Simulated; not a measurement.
# SbBa2O6Nd, r2SCAN: a self-consistent calculation at fixed positions

Program: an electronic-structure code (development build), plane waves with its own PAW datasets. The cell is disordered. It was generated, and needn't be a real material.

## Input

Lengths are in Å, energies in eV and positions fractional. Keys for the starting density, mixing and convergence are left out.

```yaml
crystal:
  lattice:
    - [5.923966, 0.179942, -0.176352]
    - [-0.14487, 4.7398, 0.499038]
    - [0.332064, 0.816607, 6.280705]
  atoms:
    - { symbol: Sb, position: [0.520563, 0.868138, 0.491396] }
    - { symbol: Ba, position: [0.236355, 0.743166, 0.106987] }
    - { symbol: Ba, position: [0.088521, 0.184812, 0.593305] }
    - { symbol: O, position: [0.849416, 0.484734, 0.268289] }
    - { symbol: O, position: [0.377494, 0.204468, 0.236091] }
    - { symbol: O, position: [0.850504, 0.665227, 0.501023] }
    - { symbol: O, position: [0.928739, 0.273033, 0.087835] }
    - { symbol: O, position: [0.840692, 0.992519, 0.310354] }
    - { symbol: O, position: [0.526733, 0.381703, 0.400717] }
    - { symbol: Nd, position: [0.582011, 0.326937, 0.844362] }
kpoints:
  mp_grid: { grid: [3, 4, 3], shift: [0.5, 0.0, 0.0] }
magnetization:
  spin_polarized: false
scf:
  occupations: { method: fermi_dirac }
hamiltonian:
  pseudopotentials: { kind: paw }
  xc: r2scan
basis:
  ecutwfc: 500
```

## Result

- Free energy: -29171.2034 eV per cell, -2917.1203 eV per atom (its zero depends on the PAW datasets)
- Energy extrapolated to zero smearing: -29170.9964 eV per cell
- Valence electrons: 85
- k-points at the start of the run: 19
- Spin: not polarised

Electrons near each atom are the smooth valence density's integral over a sphere (radii in Å: Sb 1.40, Ba 1.40, O 0.95, Nd 1.40). The spheres may overlap, only waves up to 11 Å⁻¹ are summed, and the values aren't ionic charges.

| Atom | Electrons |
|---|---|
| Sb 1 | 13.19 |
| Ba 2 | 7.43 |
| Ba 3 | 7.44 |
| O 4 | 5.44 |
| O 5 | 5.63 |
| O 6 | 5.58 |
| O 7 | 5.49 |
| O 8 | 5.50 |
| O 9 | 5.52 |
| Nd 10 | 11.55 |

Long-wave Fourier components of the smooth valence density, as its integral over the cell times exp(-iG·r), in electrons:

| h k l | d, Å | Re | Im |
|---|---|---|---|
| 0 0 1 | 6.170 | -14.6 | -14.6 |
| 1 0 0 | 5.927 | -10.4 | 9.25 |
| 0 1 0 | 4.640 | -0.54 | -9.19 |
| 1 0 1 | 4.336 | 7.02 | -11.4 |
| 1 0 -1 | 4.215 | 5.70 | -0.87 |
| 0 1 1 | 4.202 | -4.65 | -11.6 |
| 1 -1 0 | 3.671 | -2.90 | -5.70 |
| 1 1 0 | 3.636 | -0.78 | -5.30 |
| 1 1 1 | 3.445 | 16.5 | 9.22 |
| 1 -1 -1 | 3.411 | -8.53 | -7.46 |
| 0 1 -1 | 3.356 | -7.66 | -9.47 |
| 0 0 2 | 3.085 | 4.38 | 3.63 |
| 2 0 0 | 2.963 | 12.6 | 7.43 |
| 1 -1 1 | 2.949 | -5.69 | -2.06 |

This state isn't known to be the ground state.
